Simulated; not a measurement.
# HgFeSb, a composed functional: a self-consistent calculation at fixed positions

Program: an electronic-structure code (development build), plane waves with its own PAW datasets. The cell is a known structure type with other elements put in, then strained and with its atoms displaced. It was generated, and needn't be a real material.

## Input

Lengths are in Å, energies in eV and positions fractional. Keys for the starting density, mixing and convergence are left out.

```yaml
crystal:
  lattice:
    - [0.003382, 2.953628, 2.945208]
    - [2.959849, 0.01114, 2.93745]
    - [2.970281, 2.956301, 0.000709]
  atoms:
    - { symbol: Hg, position: [0.671074, 0.795022, 0.848961] }
    - { symbol: Fe, position: [0.30766, 0.220826, 0.173108] }
    - { symbol: Sb, position: [0.978069, 0.102335, 0.935818] }
kpoints:
  mp_grid: { grid: [5, 5, 5], shift: [0.0, 0.0, 0.0] }
magnetization:
  spin_polarized: false
scf:
  occupations: { method: fermi_dirac }
  lower_state_search: "off"
hamiltonian:
  pseudopotentials: { kind: paw }
  xc:
    exchange: { pbe: { weight: 1.0, kappa: 0.932, mu: 0.1425 } }
    correlation: lda
basis:
  ecutwfc: 420
```

## Result

- Free energy: -24729.7730 eV per cell, -8243.2577 eV per atom (its zero depends on the PAW datasets)
- Energy extrapolated to zero smearing: -24729.7134 eV per cell
- Valence electrons: 51
- k-points at the start of the run: 63
- Spin: not polarised

Electrons near each atom are the smooth valence density's integral over a sphere (radii in Å: Hg 1.40, Fe 1.40, Sb 1.40). The spheres may overlap, only waves up to 11 Å⁻¹ are summed, and the values aren't ionic charges.

| Atom | Electrons |
|---|---|
| Hg 1 | 19.35 |
| Fe 2 | 16.36 |
| Sb 3 | 13.94 |

Long-wave Fourier components of the smooth valence density, as its integral over the cell times exp(-iG·r), in electrons:

| h k l | d, Å | Re | Im |
|---|---|---|---|
| 1 1 1 | 3.414 | 0.56 | -1.81 |
| 0 0 1 | 3.413 | 22.8 | 4.07 |
| 1 0 0 | 3.408 | -1.25 | 1.87 |
| 0 1 0 | 3.397 | 13.9 | -4.86 |
| 0 1 1 | 2.963 | -8.04 | 0.43 |
| 1 0 1 | 2.949 | -16.0 | 4.72 |
| 1 1 0 | 2.941 | -15.6 | -4.82 |
| 1 1 2 | 2.095 | 16.4 | 0.99 |
| 1 0 -1 | 2.090 | 15.4 | -0.79 |
| 1 -1 0 | 2.086 | 17.8 | 5.53 |
| 2 1 1 | 2.086 | 23.1 | 0.42 |
| 1 2 1 | 2.085 | 18.7 | -5.29 |
| 0 1 -1 | 2.079 | 19.3 | -5.19 |
| 0 1 2 | 1.788 | -8.27 | 3.52 |

This state isn't known to be the ground state.
